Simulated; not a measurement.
# Bi2K2F11, a composed functional: a self-consistent calculation at fixed positions

Program: an electronic-structure code (development build), plane waves with its own PAW datasets. The cell is a crystal's, with a point defect. It was generated, and needn't be a real material.

## Input

Lengths are in Å, energies in eV and positions fractional. Keys for the starting density, mixing and convergence are left out.

```yaml
crystal:
  lattice:
    - [5.466713, 0.031403, 0.114224]
    - [0.031403, 5.347844, -0.012783]
    - [0.219177, -0.024528, 9.988676]
  atoms:
    - { symbol: Bi, position: [0.011001, 0.008877, 0.233157] }
    - { symbol: Bi, position: [0.012566, 0.991368, 0.75077] }
    - { symbol: K, position: [0.486795, 0.487509, 0.009795] }
    - { symbol: K, position: [0.505464, 0.489834, 0.510333] }
    - { symbol: F, position: [0.296607, 0.726143, 0.253709] }
    - { symbol: F, position: [0.722455, 0.70049, 0.747884] }
    - { symbol: F, position: [0.708191, 0.300072, 0.244159] }
    - { symbol: F, position: [0.294637, 0.301531, 0.743917] }
    - { symbol: F, position: [0.280576, 0.108828, 0.107977] }
    - { symbol: F, position: [0.149193, 0.705024, 0.890989] }
    - { symbol: F, position: [0.86593, 0.286174, 0.896607] }
    - { symbol: F, position: [0.707911, 0.131924, 0.614134] }
    - { symbol: F, position: [0.883727, 0.724258, 0.391848] }
    - { symbol: F, position: [0.299452, 0.873313, 0.608565] }
    - { symbol: F, position: [0.12637, 0.302392, 0.385813] }
kpoints:
  mp_grid: { grid: [4, 4, 2], shift: [0.5, 0.5, 0.0] }
magnetization:
  spin_polarized: false
scf:
  occupations: { method: fermi_dirac }
  lower_state_search: "off"
hamiltonian:
  pseudopotentials: { kind: paw }
  xc:
    exchange: { pbe: { weight: 1.0, kappa: 0.712, mu: 0.1616 } }
    correlation: { pbe: { weight: 1.0, beta: 0.0826 } }
basis:
  ecutwfc: 420
```

## Result

- Free energy: -36422.3685 eV per cell, -2428.1579 eV per atom (its zero depends on the PAW datasets)
- Energy extrapolated to zero smearing: -36422.2419 eV per cell
- Valence electrons: 125
- k-points at the start of the run: 16
- Spin: not polarised

Electrons near each atom are the smooth valence density's integral over a sphere (radii in Å: Bi 1.40, K 1.40, F 0.96). The spheres may overlap, only waves up to 11 Å⁻¹ are summed, and the values aren't ionic charges.

| Atom | Electrons |
|---|---|
| Bi 1 | 12.67 |
| Bi 2 | 12.46 |
| K 3 | 7.84 |
| K 4 | 7.85 |
| F 5 | 6.61 |
| F 6 | 6.57 |
| F 7 | 6.58 |
| F 8 | 6.56 |
| F 9 | 6.71 |
| F 10 | 6.60 |
| F 11 | 6.59 |
| F 12 | 6.56 |
| F 13 | 6.55 |
| F 14 | 6.60 |
| F 15 | 6.57 |

Long-wave Fourier components of the smooth valence density, as its integral over the cell times exp(-iG·r), in electrons:

| h k l | d, Å | Re | Im |
|---|---|---|---|
| 0 0 1 | 9.982 | -3.80 | 4.32 |
| 1 0 0 | 5.463 | 14.9 | -8.96 |
| 0 1 0 | 5.348 | 9.06 | -4.96 |
| 0 0 2 | 4.991 | -25.3 | 1.58 |
| 1 0 1 | 4.881 | -1.87 | -7.30 |
| 0 1 -1 | 4.724 | 1.61 | -5.63 |
| 1 0 -1 | 4.708 | 6.54 | -3.41 |
| 0 1 1 | 4.704 | -5.24 | -2.62 |
| 1 1 0 | 3.844 | 31.2 | -3.92 |
| 1 -1 0 | 3.799 | 19.3 | -7.32 |
| 1 0 2 | 3.766 | -26.6 | 20.0 |
| 0 1 -2 | 3.658 | -16.9 | 16.9 |
| 0 1 2 | 3.639 | -27.3 | -20.1 |
| 1 1 1 | 3.619 | 2.04 | -7.79 |

This state isn't known to be the ground state.
